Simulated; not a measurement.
# In4As4Ca2, PBE: a self-consistent calculation at fixed positions

Program: an electronic-structure code (development build), plane waves with its own PAW datasets. The cell is strained, with displaced atoms. It was generated, and needn't be a real material.

## Input

Lengths are in Å, energies in eV and positions fractional. Keys for the starting density, mixing and convergence are left out.

```yaml
crystal:
  lattice:
    - [4.059626, -0.069351, 0.032319]
    - [-2.089872, 3.574632, -0.108922]
    - [0.138103, -0.457715, 17.718543]
  atoms:
    - { symbol: In, position: [0.361002, 0.677669, 0.167115] }
    - { symbol: In, position: [0.689781, 0.341819, 0.66841] }
    - { symbol: In, position: [0.373336, 0.68996, 0.331499] }
    - { symbol: In, position: [0.678691, 0.345285, 0.829181] }
    - { symbol: As, position: [0.338959, 0.672291, 0.610171] }
    - { symbol: As, position: [0.652558, 0.317175, 0.104301] }
    - { symbol: As, position: [0.337953, 0.655655, 0.89361] }
    - { symbol: As, position: [0.635888, 0.307437, 0.393736] }
    - { symbol: Ca, position: [0.010526, 0.98961, 0.99786] }
    - { symbol: Ca, position: [0.968295, 0.942654, 0.49652] }
kpoints:
  mp_grid: { grid: [5, 5, 1], shift: [0.0, 0.0, 0.0] }
magnetization:
  spin_polarized: false
scf:
  occupations: { method: fermi_dirac }
  lower_state_search: "off"
hamiltonian:
  pseudopotentials: { kind: paw }
  xc: pbe
basis:
  ecutwfc: 420
```

## Result

- Free energy: -45454.2973 eV per cell, -4545.4297 eV per atom (its zero depends on the PAW datasets)
- Energy extrapolated to zero smearing: -45454.2863 eV per cell
- Valence electrons: 132
- k-points at the start of the run: 13
- Spin: not polarised

Electrons near each atom are the smooth valence density's integral over a sphere (radii in Å: In 1.40, As 1.40, Ca 1.40). The spheres may overlap, only waves up to 11 Å⁻¹ are summed, and the values aren't ionic charges.

| Atom | Electrons |
|---|---|
| In 1 | 11.55 |
| In 2 | 11.61 |
| In 3 | 11.59 |
| In 4 | 11.57 |
| As 5 | 14.29 |
| As 6 | 14.27 |
| As 7 | 14.28 |
| As 8 | 14.32 |
| Ca 9 | 8.47 |
| Ca 10 | 8.46 |

Long-wave Fourier components of the smooth valence density, as its integral over the cell times exp(-iG·r), in electrons:

| h k l | d, Å | Re | Im |
|---|---|---|---|
| 0 0 1 | 17.699 | 0.27 | 0.50 |
| 0 0 2 | 8.850 | 5.97 | 0.29 |
| 0 0 3 | 5.900 | 1.33 | -1.61 |
| 0 0 4 | 4.425 | -47.3 | 1.16 |
| 1 -1 0 | 3.571 | -25.2 | -0.22 |
| 0 0 5 | 3.540 | -0.21 | -1.77 |
| 0 1 0 | 3.535 | -24.4 | 2.51 |
| 1 -1 1 | 3.527 | 2.49 | -0.94 |
| 0 1 -1 | 3.501 | -2.71 | 2.36 |
| 1 -1 -1 | 3.474 | -1.10 | 2.53 |
| 1 0 0 | 3.469 | -31.2 | 2.34 |
| 0 1 1 | 3.433 | 0.06 | -6.16 |
| 1 0 -1 | 3.413 | 2.63 | -6.50 |
| 1 0 1 | 3.396 | -1.19 | 3.18 |

This state isn't known to be the ground state.
